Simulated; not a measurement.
# Ag2Se2K2, PBE0: a self-consistent calculation at fixed positions

Program: an electronic-structure code (development build), plane waves with its own PAW datasets. The cell is strained, with displaced atoms. It was generated, and needn't be a real material.

## Input

Lengths are in Å, energies in eV and positions fractional. Keys for the starting density, mixing and convergence are left out.

```yaml
crystal:
  lattice:
    - [4.508612, 0.035986, -0.007013]
    - [0.035986, 4.485516, 0.000274]
    - [-0.011776, 0.00046, 7.561347]
  atoms:
    - { symbol: Ag, position: [0.993871, 0.986973, 0.986268] }
    - { symbol: Ag, position: [0.536906, 0.549323, 0.987293] }
    - { symbol: Se, position: [0.947522, 0.476456, 0.206518] }
    - { symbol: Se, position: [0.470948, 0.036435, 0.815734] }
    - { symbol: K, position: [0.021628, 0.492518, 0.648841] }
    - { symbol: K, position: [0.467308, 0.993223, 0.341963] }
kpoints:
  mp_grid: { grid: [2, 2, 1], shift: [0, 0, 0] }
magnetization:
  spin_polarized: false
scf:
  occupations: { method: fermi_dirac }
hamiltonian:
  pseudopotentials: { kind: paw }
  xc: pbe0
basis:
  ecutwfc: 420
```

## Result

The hybrid ran on the mesh above. Its free energy and density were then corrected to a 4×4×3 mesh, by adding the change that a PBE run showed between the two meshes.

- Free energy: -29209.2596 eV per cell, -4868.2099 eV per atom (its zero depends on the PAW datasets)
- Valence electrons: 88
- k-points at the start of the run: 4
- Spin: not polarised

Electrons near each atom are the smooth valence density's integral over a sphere (radii in Å: Ag 1.40, Se 1.40, K 1.40). The spheres may overlap, only waves up to 11 Å⁻¹ are summed, and the values aren't ionic charges.

| Atom | Electrons |
|---|---|
| Ag 1 | 18.13 |
| Ag 2 | 18.19 |
| Se 3 | 15.10 |
| Se 4 | 15.18 |
| K 5 | 7.85 |
| K 6 | 7.84 |

Long-wave Fourier components of the smooth valence density, as the integral over the cell of the density times exp(-iG·r), in electrons:

| h k l | d, Å | Re | Im |
|---|---|---|---|
| 0 0 1 | 7.561 | 36.4 | 1.90 |
| 1 0 0 | 4.508 | 0.02 | 3.86 |
| 0 1 0 | 4.485 | 0.46 | 1.01 |
| 1 0 -1 | 3.877 | -7.04 | 18.2 |
| 1 0 1 | 3.867 | 3.67 | -7.62 |
| 0 1 1 | 3.858 | 3.29 | 17.5 |
| 0 1 -1 | 3.857 | 1.67 | -9.36 |
| 0 0 2 | 3.781 | 5.12 | 7.30 |
| 1 1 0 | 3.205 | -7.51 | -10.8 |
| 1 -1 0 | 3.154 | -5.66 | -6.02 |
| 1 1 -1 | 2.953 | 28.1 | -6.97 |
| 1 1 1 | 2.949 | 15.6 | -4.33 |
| 1 -1 -1 | 2.914 | 22.9 | -5.26 |
| 1 -1 1 | 2.909 | 24.2 | 1.51 |

This state isn't known to be the ground state.
